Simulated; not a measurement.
# Ba4W2Ni2O12, PBE +U: a self-consistent calculation at fixed positions

Program: an electronic-structure code (development build), plane waves with its own PAW datasets. The cell matches entry 1541639 of the Crystallography Open Database, at 1.027 times its volume per atom.

## Input

Lengths are in Å, energies in eV and positions fractional. Keys for the starting density, mixing and convergence are left out.

```yaml
crystal:
  lattice:
    - [4.067716, 4.067716, 8.135432]
    - [8.135432, 4.067716, 4.067716]
    - [4.067716, 8.135432, 4.067716]
  atoms:
    - { symbol: Ba, position: [0.125, 0.125, 0.125] }
    - { symbol: Ba, position: [0.625, 0.625, 0.625] }
    - { symbol: Ba, position: [0.375, 0.375, 0.375] }
    - { symbol: Ba, position: [0.875, 0.875, 0.875] }
    - { symbol: W, position: [0.0, 0.0, 0.0], spin: 1.0 }
    - { symbol: W, position: [0.5, 0.5, 0.5], spin: -1.0 }
    - { symbol: Ni, position: [0.25, 0.25, 0.25], spin: 2.0 }
    - { symbol: Ni, position: [0.75, 0.75, 0.75], spin: -2.0 }
    - { symbol: O, position: [0.3765, 0.8705, 0.3765] }
    - { symbol: O, position: [0.8765, 0.3705, 0.8765] }
    - { symbol: O, position: [0.3765, 0.3765, 0.8705] }
    - { symbol: O, position: [0.8765, 0.8765, 0.3705] }
    - { symbol: O, position: [0.1235, 0.6295, 0.1235] }
    - { symbol: O, position: [0.6235, 0.1295, 0.6235] }
    - { symbol: O, position: [0.1235, 0.1235, 0.6295] }
    - { symbol: O, position: [0.6235, 0.6235, 0.1295] }
    - { symbol: O, position: [0.3705, 0.8765, 0.8765] }
    - { symbol: O, position: [0.8705, 0.3765, 0.3765] }
    - { symbol: O, position: [0.1295, 0.6235, 0.6235] }
    - { symbol: O, position: [0.6295, 0.1235, 0.1235] }
kpoints:
  mp_grid: { grid: [4, 4, 4], shift: [0.5, 0.5, 0.5] }
magnetization:
  spin_polarized: true
scf:
  occupations: { method: fermi_dirac }
hamiltonian:
  pseudopotentials: { kind: paw }
  xc: pbe
  hubbard:
    projectors: all-electron-ortho-atomic
    sites: [{ species: Ni, l: d, u_eff: 2.32 }]
basis:
  ecutwfc: 420
```

## Result

- Free energy: -63071.0141 eV per cell, -3153.5507 eV per atom (its zero depends on the PAW datasets)
- Energy extrapolated to zero smearing: -63071.0141 eV per cell
- Valence electrons: 176
- k-points at the start of the run: 10
- Spin: collinear
- Total spin moment of the cell: about 0.0 μB

Electrons near each atom are the smooth valence density's integral over a sphere (radii in Å: Ba 1.40, W 1.40, Ni 1.38, O 0.95). The spheres may overlap, only waves up to 11 Å⁻¹ are summed, and the values aren't ionic charges. The spin moments are the program's own, from other spheres that don't overlap.

| Atom | Electrons | Spin moment, μB |
|---|---|---|
| Ba 1 | 7.42 | 0.00 |
| Ba 2 | 7.42 | 0.00 |
| Ba 3 | 7.42 | 0.00 |
| Ba 4 | 7.42 | 0.00 |
| W 5 | 12.84 | 0.00 |
| W 6 | 12.84 | 0.00 |
| Ni 7 | 17.62 | 1.62 |
| Ni 8 | 17.62 | -1.62 |
| O 9 | 5.69 | 0.04 |
| O 10 | 5.69 | -0.04 |
| O 11 | 5.69 | 0.04 |
| O 12 | 5.69 | -0.04 |
| O 13 | 5.69 | 0.04 |
| O 14 | 5.69 | -0.04 |
| O 15 | 5.69 | 0.04 |
| O 16 | 5.69 | -0.04 |
| O 17 | 5.69 | -0.04 |
| O 18 | 5.69 | 0.04 |
| O 19 | 5.69 | -0.04 |
| O 20 | 5.69 | 0.04 |

Long-wave Fourier components of the smooth valence density, as its integral over the cell times exp(-iG·r), in electrons:

| h k l | d, Å | Re | Im |
|---|---|---|---|
| 2 2 2 | 4.697 | -9.74 | 0.00 |
| 0 1 1 | 4.697 | -9.74 | 0.00 |
| 1 0 1 | 4.697 | -9.74 | 0.00 |
| 1 1 0 | 4.697 | -9.74 | 0.00 |
| 1 1 2 | 4.068 | 48.1 | 0.00 |
| 1 2 1 | 4.068 | 48.1 | 0.00 |
| 2 1 1 | 4.068 | 48.1 | 0.00 |
| 0 1 -1 | 2.876 | 35.0 | 0.00 |
| 2 3 3 | 2.876 | 35.0 | 0.00 |
| 3 2 3 | 2.876 | 35.0 | 0.00 |
| 3 3 2 | 2.876 | 35.0 | 0.00 |
| 1 0 -1 | 2.876 | 35.0 | 0.00 |
| 1 -1 0 | 2.876 | 35.0 | 0.00 |
| 3 3 4 | 2.453 | -13.5 | 0.00 |

This state isn't known to be the ground state.
